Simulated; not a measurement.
# SnK2Cl6, PBE: a self-consistent calculation at fixed positions

Program: an electronic-structure code (development build), plane waves with its own PAW datasets. The cell matches entry 1010077 of the Crystallography Open Database, at 1.031 times its volume per atom.

## Input

Lengths are in Å, energies in eV and positions fractional. Keys for the starting density, mixing and convergence are left out.

```yaml
crystal:
  lattice:
    - [0.0, 5.031214, 5.031214]
    - [5.031214, 0.0, 5.031214]
    - [5.031214, 5.031214, 0.0]
  atoms:
    - { symbol: Sn, position: [0.0, 0.0, 0.0] }
    - { symbol: K, position: [0.25, 0.25, 0.25] }
    - { symbol: K, position: [0.75, 0.75, 0.75] }
    - { symbol: Cl, position: [0.755, 0.245, 0.245] }
    - { symbol: Cl, position: [0.245, 0.755, 0.245] }
    - { symbol: Cl, position: [0.245, 0.755, 0.755] }
    - { symbol: Cl, position: [0.755, 0.245, 0.755] }
    - { symbol: Cl, position: [0.245, 0.245, 0.755] }
    - { symbol: Cl, position: [0.755, 0.755, 0.245] }
kpoints:
  mp_grid: { grid: [3, 3, 3], shift: [0.0, 0.0, 0.0] }
magnetization:
  spin_polarized: false
scf:
  occupations: { method: fermi_dirac }
  lower_state_search: "off"
hamiltonian:
  pseudopotentials: { kind: paw }
  xc: pbe
total_charge: 2
basis:
  ecutwfc: 420
```

## Result

- Free energy: -15593.1960 eV per cell, -1732.5773 eV per atom (its zero depends on the PAW datasets)
- Energy extrapolated to zero smearing: -15593.0258 eV per cell
- Valence electrons: 72
- k-points at the start of the run: 4
- Spin: not polarised

Electrons near each atom are the smooth valence density's integral over a sphere (radii in Å: Sn 1.40, K 1.40, Cl 1.28). The spheres may overlap, only waves up to 11 Å⁻¹ are summed, and the values aren't ionic charges.

| Atom | Electrons |
|---|---|
| Sn 1 | 12.16 |
| K 2 | 7.76 |
| K 3 | 7.76 |
| Cl 4 | 6.03 |
| Cl 5 | 6.03 |
| Cl 6 | 6.03 |
| Cl 7 | 6.03 |
| Cl 8 | 6.03 |
| Cl 9 | 6.03 |

Long-wave Fourier components of the smooth valence density, as its integral over the cell times exp(-iG·r), in electrons:

| h k l | d, Å | Re | Im |
|---|---|---|---|
| 0 0 1 | 5.809 | 12.6 | 0.00 |
| 0 1 0 | 5.809 | 12.6 | 0.00 |
| 1 0 0 | 5.809 | 12.6 | 0.00 |
| 1 1 1 | 5.809 | 12.6 | 0.00 |
| 0 1 1 | 5.031 | 7.89 | 0.00 |
| 1 0 1 | 5.031 | 7.89 | 0.00 |
| 1 1 0 | 5.031 | 7.89 | 0.00 |
| 1 2 1 | 3.558 | 12.2 | 0.00 |
| 2 1 1 | 3.558 | 12.2 | 0.00 |
| 0 1 -1 | 3.558 | 12.2 | 0.00 |
| 1 0 -1 | 3.558 | 12.2 | 0.00 |
| 1 1 2 | 3.558 | 12.2 | 0.00 |
| 1 -1 0 | 3.558 | 12.2 | 0.00 |
| 0 1 2 | 3.034 | 7.87 | 0.00 |

This state isn't known to be the ground state.
